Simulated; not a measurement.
# Ge4Zr4, r2SCAN0: a self-consistent calculation at fixed positions

Program: an electronic-structure code (development build), plane waves with its own PAW datasets. The cell is a known structure type with other elements put in, at an estimated volume. It was generated, and needn't be a real material.

## Input

Lengths are in Å, energies in eV and positions fractional. Keys for the starting density, mixing and convergence are left out.

```yaml
crystal:
  lattice:
    - [5.04704, 0.0, 0.0]
    - [0.0, 5.04704, 0.0]
    - [0.0, 0.0, 5.04704]
  atoms:
    - { symbol: Ge, position: [0.845, 0.845, 0.845] }
    - { symbol: Ge, position: [0.655, 0.155, 0.345] }
    - { symbol: Ge, position: [0.345, 0.655, 0.155] }
    - { symbol: Ge, position: [0.155, 0.345, 0.655] }
    - { symbol: Zr, position: [0.155, 0.155, 0.155] }
    - { symbol: Zr, position: [0.345, 0.845, 0.655] }
    - { symbol: Zr, position: [0.655, 0.345, 0.845] }
    - { symbol: Zr, position: [0.845, 0.655, 0.345] }
kpoints:
  mp_grid: { grid: [2, 2, 2], shift: [0, 0, 0] }
magnetization:
  spin_polarized: false
scf:
  occupations: { method: fermi_dirac, width: 0.0448 }
hamiltonian:
  pseudopotentials: { kind: paw }
  xc: r2scan0
basis:
  ecutwfc: 500
```

## Result

The hybrid ran on the mesh above. Its free energy and density were then corrected to a 4×4×4 mesh, by adding the change that an r2SCAN run showed between the two meshes.

- Free energy: -33987.4076 eV per cell, -4248.4260 eV per atom (its zero depends on the PAW datasets)
- Valence electrons: 104
- k-points at the start of the run: 4
- Spin: not polarised

Electrons near each atom are the smooth valence density's integral over a sphere (radii in Å: Ge 1.40, Zr 1.40). The spheres may overlap, only waves up to 11 Å⁻¹ are summed, and the values aren't ionic charges.

| Atom | Electrons |
|---|---|
| Ge 1 | 13.50 |
| Ge 2 | 13.50 |
| Ge 3 | 13.50 |
| Ge 4 | 13.50 |
| Zr 5 | 10.43 |
| Zr 6 | 10.43 |
| Zr 7 | 10.43 |
| Zr 8 | 10.43 |

Long-wave Fourier components of the smooth valence density, as the integral over the cell of the density times exp(-iG·r), in electrons:

| h k l | d, Å | Re | Im |
|---|---|---|---|
| 0 1 1 | 3.569 | 0.00 | 6.41 |
| 0 1 -1 | 3.569 | 0.00 | 6.41 |
| 1 0 1 | 3.569 | 0.00 | 6.41 |
| 1 0 -1 | 3.569 | 0.00 | -6.41 |
| 1 1 0 | 3.569 | 0.00 | 6.41 |
| 1 -1 0 | 3.569 | 0.00 | 6.41 |
| 1 1 1 | 2.914 | 10.8 | -8.80 |
| 1 1 -1 | 2.914 | 10.8 | 8.80 |
| 1 -1 1 | 2.914 | 10.8 | 8.80 |
| 1 -1 -1 | 2.914 | 10.8 | -8.80 |
| 0 0 2 | 2.523 | -19.7 | 0.00 |
| 0 2 0 | 2.523 | -19.7 | 0.00 |
| 2 0 0 | 2.523 | -19.7 | 0.00 |
| 0 1 2 | 2.257 | 0.00 | 8.66 |

This state isn't known to be the ground state.
